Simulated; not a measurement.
# LiGeNi2, r2SCAN: a self-consistent calculation at fixed positions

Program: an electronic-structure code (development build), plane waves with its own PAW datasets. The cell is a known structure type with other elements put in, at an estimated volume. It was generated, and needn't be a real material.

## Input

Lengths are in Å, energies in eV and positions fractional. Keys for the starting density, mixing and convergence are left out.

```yaml
crystal:
  lattice:
    - [0.0, 2.888863, 2.888863]
    - [2.888863, 0.0, 2.888863]
    - [2.888863, 2.888863, 0.0]
  atoms:
    - { symbol: Li, position: [0.5, 0.5, 0.5] }
    - { symbol: Ge, position: [0.0, 0.0, 0.0] }
    - { symbol: Ni, position: [0.25, 0.25, 0.25] }
    - { symbol: Ni, position: [0.75, 0.75, 0.75] }
kpoints:
  mp_grid: { grid: [5, 5, 5], shift: [0.0, 0.0, 0.0] }
magnetization:
  spin_polarized: false
scf:
  occupations: { method: methfessel_paxton, width: 0.0359 }
  lower_state_search: "off"
hamiltonian:
  pseudopotentials: { kind: paw }
  xc: r2scan
basis:
  ecutwfc: 500
```

## Result

- Free energy: -16199.7796 eV per cell, -4049.9449 eV per atom (its zero depends on the PAW datasets)
- Energy extrapolated to zero smearing: -16199.7793 eV per cell
- Valence electrons: 53
- k-points at the start of the run: 10
- Spin: not polarised

Electrons near each atom are the smooth valence density's integral over a sphere (radii in Å: Li 1.40, Ge 1.40, Ni 1.38). The spheres may overlap, only waves up to 11 Å⁻¹ are summed, and the values aren't ionic charges.

| Atom | Electrons |
|---|---|
| Li 1 | 3.15 |
| Ge 2 | 13.14 |
| Ni 3 | 17.59 |
| Ni 4 | 17.59 |

Long-wave Fourier components of the smooth valence density, as its integral over the cell times exp(-iG·r), in electrons:

| h k l | d, Å | Re | Im |
|---|---|---|---|
| 0 0 1 | 3.336 | 8.22 | 0.00 |
| 0 1 0 | 3.336 | 8.22 | 0.00 |
| 1 0 0 | 3.336 | 8.22 | 0.00 |
| 1 1 1 | 3.336 | 8.22 | 0.00 |
| 0 1 1 | 2.889 | -15.5 | 0.00 |
| 1 0 1 | 2.889 | -15.5 | 0.00 |
| 1 1 0 | 2.889 | -15.5 | 0.00 |
| 1 2 1 | 2.043 | 30.2 | 0.00 |
| 2 1 1 | 2.043 | 30.2 | 0.00 |
| 0 1 -1 | 2.043 | 30.2 | 0.00 |
| 1 0 -1 | 2.043 | 30.2 | 0.00 |
| 1 1 2 | 2.043 | 30.2 | 0.00 |
| 1 -1 0 | 2.043 | 30.2 | 0.00 |
| 0 1 2 | 1.742 | 5.08 | 0.00 |

This state isn't known to be the ground state.
